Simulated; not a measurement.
# SrVO2, PBE +U with spin-orbit coupling: a self-consistent calculation at fixed positions

Program: an electronic-structure code (development build), plane waves with its own PAW datasets. The cell is a known structure type with other elements put in, at an estimated volume. It was generated, and needn't be a real material.

## Input

Lengths are in Å, energies in eV and positions fractional. Keys for the starting density, mixing and convergence are left out.

```yaml
crystal:
  lattice:
    - [3.993351, 0.0, 0.0]
    - [0.0, 3.993351, 0.0]
    - [0.0, 0.0, 3.476796]
  atoms:
    - { symbol: Sr, position: [0.5, 0.5, 0.5] }
    - { symbol: V, position: [0.0, 0.0, 0.0], spin: 2, spin_axis: [0.0, 0.0, 1.0] }
    - { symbol: O, position: [0.5, 0.0, 0.0] }
    - { symbol: O, position: [0.0, 0.5, 0.0] }
kpoints:
  mp_grid: { grid: [5, 5, 5], shift: [0.0, 0.0, 0.5] }
magnetization:
  noncollinear: true
  spin_orbit: true
scf:
  occupations: { method: fermi_dirac, width: 0.0771 }
hamiltonian:
  pseudopotentials: { kind: paw_fr }
  xc: pbe
  hubbard:
    projectors: all-electron-ortho-atomic
    sites: [{ species: V, l: d, u_eff: 4.79 }]
basis:
  ecutwfc: 420
```

## Result

- Free energy: -7593.3770 eV per cell, -1898.3443 eV per atom (its zero depends on the PAW datasets)
- Energy extrapolated to zero smearing: -7593.3764 eV per cell
- Valence electrons: 35
- k-points at the start of the run: 18
- Spin: spinor wavefunctions
- Total spin moment of the cell: about (0.0, 0.0, 3.0) μB

Electrons near each atom are the smooth valence density's integral over a sphere (radii in Å: Sr 1.40, V 1.40, O 0.95). The spheres may overlap, only waves up to 11 Å⁻¹ are summed, and the values aren't ionic charges. The spin moments are the program's own, under a smooth weight round each atom that overlaps its neighbours', so an atom can show some of a neighbour's spin and they needn't add up to the total.

| Atom | Electrons | Spin moment (x, y, z), μB |
|---|---|---|
| Sr 1 | 8.14 | 0.00, 0.00, 0.04 |
| V 2 | 12.59 | 0.00, 0.00, 2.25 |
| O 3 | 5.74 | 0.00, 0.00, 0.19 |
| O 4 | 5.74 | 0.00, 0.00, 0.19 |

Eigenvalues of the Hubbard occupation matrices (spin and orbital together):

- V 2 3d: 0.04 0.05 0.05 0.09 0.12 0.20 0.24 0.83 0.98 0.98

Long-wave Fourier components of the smooth valence density, as its integral over the cell times exp(-iG·r), in electrons:

| h k l | d, Å | Re | Im |
|---|---|---|---|
| 0 1 0 | 3.993 | 3.63 | 0.00 |
| 1 0 0 | 3.993 | 3.63 | 0.00 |
| 0 0 1 | 3.477 | 13.5 | 0.00 |
| 1 1 0 | 2.824 | 3.59 | 0.00 |
| 1 -1 0 | 2.824 | 3.59 | 0.00 |
| 0 1 1 | 2.622 | 11.4 | 0.00 |
| 0 1 -1 | 2.622 | 11.4 | 0.00 |
| 1 0 1 | 2.622 | 11.4 | 0.00 |
| 1 0 -1 | 2.622 | 11.4 | 0.00 |
| 1 1 1 | 2.192 | -3.31 | 0.00 |
| 1 1 -1 | 2.192 | -3.31 | 0.00 |
| 1 -1 1 | 2.192 | -3.31 | 0.00 |
| 1 -1 -1 | 2.192 | -3.31 | 0.00 |
| 0 2 0 | 1.997 | 14.3 | 0.00 |

This state isn't known to be the ground state.
